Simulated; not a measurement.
# Sr6Ga2N6, r2SCAN: a self-consistent calculation at fixed positions

Program: an electronic-structure code (development build), plane waves with its own PAW datasets. The cell matches entry 4313275 of the Crystallography Open Database, at 0.997 times its volume per atom.

## Input

Lengths are in Å, energies in eV and positions fractional. Keys for the starting density, mixing and convergence are left out.

```yaml
crystal:
  lattice:
    - [7.576802, 0.0, 0.0]
    - [-3.788401, 6.561706, 0.0]
    - [0.0, 0.0, 5.404865]
  atoms:
    - { symbol: Sr, position: [0.35678, 0.28378, 0.25] }
    - { symbol: Sr, position: [0.073, 0.35678, 0.75] }
    - { symbol: Sr, position: [0.71622, 0.073, 0.25] }
    - { symbol: Sr, position: [0.64322, 0.71622, 0.75] }
    - { symbol: Sr, position: [0.927, 0.64322, 0.25] }
    - { symbol: Sr, position: [0.28378, 0.927, 0.75] }
    - { symbol: Ga, position: [0.3333, 0.6667, 0.25] }
    - { symbol: Ga, position: [0.6666, 0.3333, 0.75] }
    - { symbol: "N", position: [0.0922, 0.3988, 0.25] }
    - { symbol: "N", position: [0.6934, 0.0922, 0.75] }
    - { symbol: "N", position: [0.6012, 0.6934, 0.25] }
    - { symbol: "N", position: [0.9078, 0.6012, 0.75] }
    - { symbol: "N", position: [0.3066, 0.9078, 0.25] }
    - { symbol: "N", position: [0.3988, 0.3066, 0.75] }
kpoints:
  mp_grid: { grid: [3, 3, 4], shift: [0.0, 0.0, 0.5] }
magnetization:
  spin_polarized: false
scf:
  occupations: { method: fermi_dirac }
  lower_state_search: "off"
hamiltonian:
  pseudopotentials: { kind: paw }
  xc: r2scan
basis:
  ecutwfc: 500
```

## Result

- Free energy: -31231.3558 eV per cell, -2230.8111 eV per atom (its zero depends on the PAW datasets)
- Energy extrapolated to zero smearing: -31231.3548 eV per cell
- Valence electrons: 116
- k-points at the start of the run: 10
- Spin: not polarised

Electrons near each atom are the smooth valence density's integral over a sphere (radii in Å: Sr 1.40, Ga 1.40, N 1.02). The spheres may overlap, only waves up to 11 Å⁻¹ are summed, and the values aren't ionic charges.

| Atom | Electrons |
|---|---|
| Sr 1 | 8.12 |
| Sr 2 | 8.12 |
| Sr 3 | 8.12 |
| Sr 4 | 8.12 |
| Sr 5 | 8.12 |
| Sr 6 | 8.12 |
| Ga 7 | 12.77 |
| Ga 8 | 12.77 |
| N 9 | 4.77 |
| N 10 | 4.77 |
| N 11 | 4.77 |
| N 12 | 4.77 |
| N 13 | 4.77 |
| N 14 | 4.77 |

Long-wave Fourier components of the smooth valence density, as its integral over the cell times exp(-iG·r), in electrons:

| h k l | d, Å | Re | Im |
|---|---|---|---|
| 0 1 0 | 6.562 | -13.9 | 0.00 |
| 1 0 0 | 6.562 | -13.9 | 0.00 |
| 1 -1 0 | 6.562 | -13.9 | 0.00 |
| 0 1 1 | 4.172 | 17.9 | 0.00 |
| 0 1 -1 | 4.172 | -17.9 | 0.00 |
| 1 0 1 | 4.172 | -17.9 | -0.01 |
| 1 0 -1 | 4.172 | 17.9 | 0.01 |
| 1 -1 1 | 4.172 | 17.9 | 0.01 |
| 1 -1 -1 | 4.172 | -17.9 | -0.01 |
| 1 1 0 | 3.788 | -4.53 | 0.01 |
| 1 -2 0 | 3.788 | -4.53 | 0.01 |
| 2 -1 0 | 3.788 | -4.53 | 0.01 |
| 0 2 0 | 3.281 | -15.4 | 0.00 |
| 2 0 0 | 3.281 | -15.4 | -0.01 |

This state isn't known to be the ground state.
